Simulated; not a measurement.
# TmCu5, PBE: a self-consistent calculation at fixed positions

Program: an electronic-structure code (development build), plane waves with its own PAW datasets. The cell matches entry 1524138 of the Crystallography Open Database, at 0.971 times its volume per atom.

## Input

Lengths are in Å, energies in eV and positions fractional. Keys for the starting density, mixing and convergence are left out.

```yaml
crystal:
  lattice:
    - [0.0, 3.313113, 3.313113]
    - [3.313113, 0.0, 3.313113]
    - [3.313113, 3.313113, 0.0]
  atoms:
    - { symbol: Tm, position: [0.0, 0.0, 0.0] }
    - { symbol: Cu, position: [0.625, 0.625, 0.625] }
    - { symbol: Cu, position: [0.125, 0.625, 0.625] }
    - { symbol: Cu, position: [0.625, 0.625, 0.125] }
    - { symbol: Cu, position: [0.625, 0.125, 0.625] }
    - { symbol: Cu, position: [0.25, 0.25, 0.25] }
kpoints:
  mp_grid: { grid: [5, 5, 5], shift: [0.0, 0.0, 0.0] }
magnetization:
  spin_polarized: false
scf:
  occupations: { method: fermi_dirac }
  lower_state_search: "off"
hamiltonian:
  pseudopotentials: { kind: paw }
  xc: pbe
basis:
  ecutwfc: 420
```

## Result

- Free energy: -46036.9187 eV per cell, -7672.8198 eV per atom (its zero depends on the PAW datasets)
- Energy extrapolated to zero smearing: -46036.7362 eV per cell
- Valence electrons: 118
- k-points at the start of the run: 10
- Spin: not polarised

Electrons near each atom are the smooth valence density's integral over a sphere (radii in Å: Tm 1.40, Cu 1.40). The spheres may overlap, only waves up to 11 Å⁻¹ are summed, and the values aren't ionic charges.

| Atom | Electrons |
|---|---|
| Tm 1 | 21.18 |
| Cu 2 | 19.08 |
| Cu 3 | 19.08 |
| Cu 4 | 19.08 |
| Cu 5 | 19.08 |
| Cu 6 | 18.56 |

Long-wave Fourier components of the smooth valence density, as its integral over the cell times exp(-iG·r), in electrons:

| h k l | d, Å | Re | Im |
|---|---|---|---|
| 0 1 0 | 3.826 | -4.74 | 6.61 |
| 1 0 0 | 3.826 | -4.74 | 6.61 |
| 0 0 1 | 3.826 | -4.74 | 6.61 |
| 1 1 1 | 3.826 | -4.74 | -6.61 |
| 1 1 0 | 3.313 | 1.46 | 0.00 |
| 0 1 1 | 3.313 | 1.46 | 0.00 |
| 1 0 1 | 3.313 | 1.46 | 0.00 |
| 1 -1 0 | 2.343 | 26.0 | 0.00 |
| 0 1 -1 | 2.343 | 26.0 | 0.00 |
| 1 0 -1 | 2.343 | 26.0 | 0.00 |
| 1 2 1 | 2.343 | 26.0 | 0.00 |
| 2 1 1 | 2.343 | 26.0 | 0.00 |
| 1 1 2 | 2.343 | 26.0 | 0.00 |
| 0 2 1 | 1.998 | 27.5 | 27.3 |

This state isn't known to be the ground state.
